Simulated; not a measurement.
# Ba3Bi3Na3, PBE: a self-consistent calculation at fixed positions

Program: an electronic-structure code (development build), plane waves with its own PAW datasets. The cell is strained, with displaced atoms. It was generated, and needn't be a real material.

## Input

Lengths are in Å, energies in eV and positions fractional. Keys for the starting density, mixing and convergence are left out.

```yaml
crystal:
  lattice:
    - [4.22894, 6.900936, -0.231212]
    - [-4.315978, 6.951187, -0.280887]
    - [0.029438, -0.175207, 5.078055]
  atoms:
    - { symbol: Ba, position: [0.406795, 0.57083, 0.035521] }
    - { symbol: Ba, position: [0.565408, 0.9973, 0.975544] }
    - { symbol: Ba, position: [0.02234, 0.405105, 0.022289] }
    - { symbol: Bi, position: [0.004944, 0.990905, 0.007158] }
    - { symbol: Na, position: [0.245678, 0.018885, 0.472249] }
    - { symbol: Na, position: [0.012817, 0.735398, 0.477097] }
    - { symbol: Na, position: [0.766948, 0.225411, 0.515686] }
    - { symbol: Bi, position: [0.658694, 0.694003, 0.487809] }
    - { symbol: Bi, position: [0.330141, 0.327758, 0.495384] }
kpoints:
  mp_grid: { grid: [3, 3, 4], shift: [0.0, 0.0, 0.5] }
magnetization:
  spin_polarized: false
scf:
  occupations: { method: fermi_dirac }
  lower_state_search: "off"
hamiltonian:
  pseudopotentials: { kind: paw }
  xc: pbe
basis:
  ecutwfc: 420
```

## Result

- Free energy: -59503.4780 eV per cell, -6611.4976 eV per atom (its zero depends on the PAW datasets)
- Energy extrapolated to zero smearing: -59503.4769 eV per cell
- Valence electrons: 102
- k-points at the start of the run: 18
- Spin: not polarised

Electrons near each atom are the smooth valence density's integral over a sphere (radii in Å: Ba 1.40, Bi 1.40, Na 1.40). The spheres may overlap, only waves up to 11 Å⁻¹ are summed, and the values aren't ionic charges.

| Atom | Electrons |
|---|---|
| Ba 1 | 7.40 |
| Ba 2 | 7.41 |
| Ba 3 | 7.40 |
| Bi 4 | 12.98 |
| Na 5 | 8.39 |
| Na 6 | 8.34 |
| Na 7 | 8.29 |
| Bi 8 | 13.01 |
| Bi 9 | 13.08 |

Long-wave Fourier components of the smooth valence density, as the integral over the cell of the density times exp(-iG·r), in electrons:

| h k l | d, Å | Re | Im |
|---|---|---|---|
| 0 1 0 | 7.306 | 5.43 | -0.28 |
| 1 0 0 | 7.231 | 2.98 | -3.93 |
| 1 1 0 | 6.913 | -1.11 | 1.92 |
| 0 0 1 | 5.068 | -16.0 | -4.87 |
| 1 -1 0 | 4.272 | 18.5 | -0.76 |
| 0 1 -1 | 4.259 | 5.62 | -1.24 |
| 1 1 -1 | 4.234 | 13.0 | 0.10 |
| 1 0 -1 | 4.206 | 12.1 | 0.52 |
| 1 0 1 | 4.096 | 6.25 | -2.27 |
| 1 2 0 | 4.076 | 16.2 | -8.29 |
| 0 1 1 | 4.075 | 9.70 | 1.62 |
| 2 1 0 | 4.037 | 19.5 | 6.27 |
| 1 1 1 | 3.955 | 10.0 | -0.36 |
| 0 2 0 | 3.653 | -0.78 | -1.44 |

This state isn't known to be the ground state.
